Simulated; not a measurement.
# K3GaTe6, PBE: a self-consistent calculation at fixed positions

Program: an electronic-structure code (development build), plane waves with its own PAW datasets. The cell is a known structure type with other elements put in, at an estimated volume. It was generated, and needn't be a real material.

## Input

Lengths are in Å, energies in eV and positions fractional. Keys for the starting density, mixing and convergence are left out.

```yaml
crystal:
  lattice:
    - [0.0, 5.147031, 5.147031]
    - [5.147031, 0.0, 5.147031]
    - [5.147031, 5.147031, 0.0]
  atoms:
    - { symbol: K, position: [0.25, 0.25, 0.25] }
    - { symbol: K, position: [0.75, 0.75, 0.75] }
    - { symbol: K, position: [0.0, 0.0, 0.0] }
    - { symbol: Ga, position: [0.5, 0.5, 0.5] }
    - { symbol: Te, position: [0.7098, 0.2902, 0.2902] }
    - { symbol: Te, position: [0.2902, 0.7098, 0.2902] }
    - { symbol: Te, position: [0.2902, 0.7098, 0.7098] }
    - { symbol: Te, position: [0.7098, 0.2902, 0.7098] }
    - { symbol: Te, position: [0.2902, 0.2902, 0.7098] }
    - { symbol: Te, position: [0.7098, 0.7098, 0.2902] }
kpoints:
  mp_grid: { grid: [3, 3, 3], shift: [0.0, 0.0, 0.0] }
magnetization:
  spin_polarized: false
scf:
  occupations: { method: fermi_dirac, width: 0.0152 }
  lower_state_search: "off"
hamiltonian:
  pseudopotentials: { kind: paw }
  xc: pbe
basis:
  ecutwfc: 420
```

## Result

- Free energy: -50263.6078 eV per cell, -5026.3608 eV per atom (its zero depends on the PAW datasets)
- Energy extrapolated to zero smearing: -50263.5958 eV per cell
- Valence electrons: 136
- k-points at the start of the run: 4
- Spin: not polarised

Electrons near each atom are the smooth valence density's integral over a sphere (radii in Å: K 1.40, Ga 1.40, Te 1.40). The spheres may overlap, only waves up to 11 Å⁻¹ are summed, and the values aren't ionic charges.

| Atom | Electrons |
|---|---|
| K 1 | 7.83 |
| K 2 | 7.83 |
| K 3 | 8.06 |
| Ga 4 | 15.01 |
| Te 5 | 14.44 |
| Te 6 | 14.44 |
| Te 7 | 14.44 |
| Te 8 | 14.44 |
| Te 9 | 14.44 |
| Te 10 | 14.44 |

Long-wave Fourier components of the smooth valence density, as its integral over the cell times exp(-iG·r), in electrons:

| h k l | d, Å | Re | Im |
|---|---|---|---|
| 0 0 1 | 5.943 | -24.6 | 0.00 |
| 0 1 0 | 5.943 | -24.6 | 0.00 |
| 1 0 0 | 5.943 | -24.6 | 0.00 |
| 1 1 1 | 5.943 | -24.6 | 0.00 |
| 0 1 1 | 5.147 | 33.5 | 0.00 |
| 1 0 1 | 5.147 | 33.5 | 0.00 |
| 1 1 0 | 5.147 | 33.5 | 0.00 |
| 0 1 -1 | 3.639 | 11.1 | 0.00 |
| 1 0 -1 | 3.639 | 11.1 | 0.00 |
| 1 1 2 | 3.639 | 11.1 | 0.00 |
| 1 -1 0 | 3.639 | 11.1 | 0.00 |
| 1 2 1 | 3.639 | 11.1 | 0.00 |
| 2 1 1 | 3.639 | 11.1 | 0.00 |
| 0 1 2 | 3.104 | -0.50 | 0.00 |

This state isn't known to be the ground state.
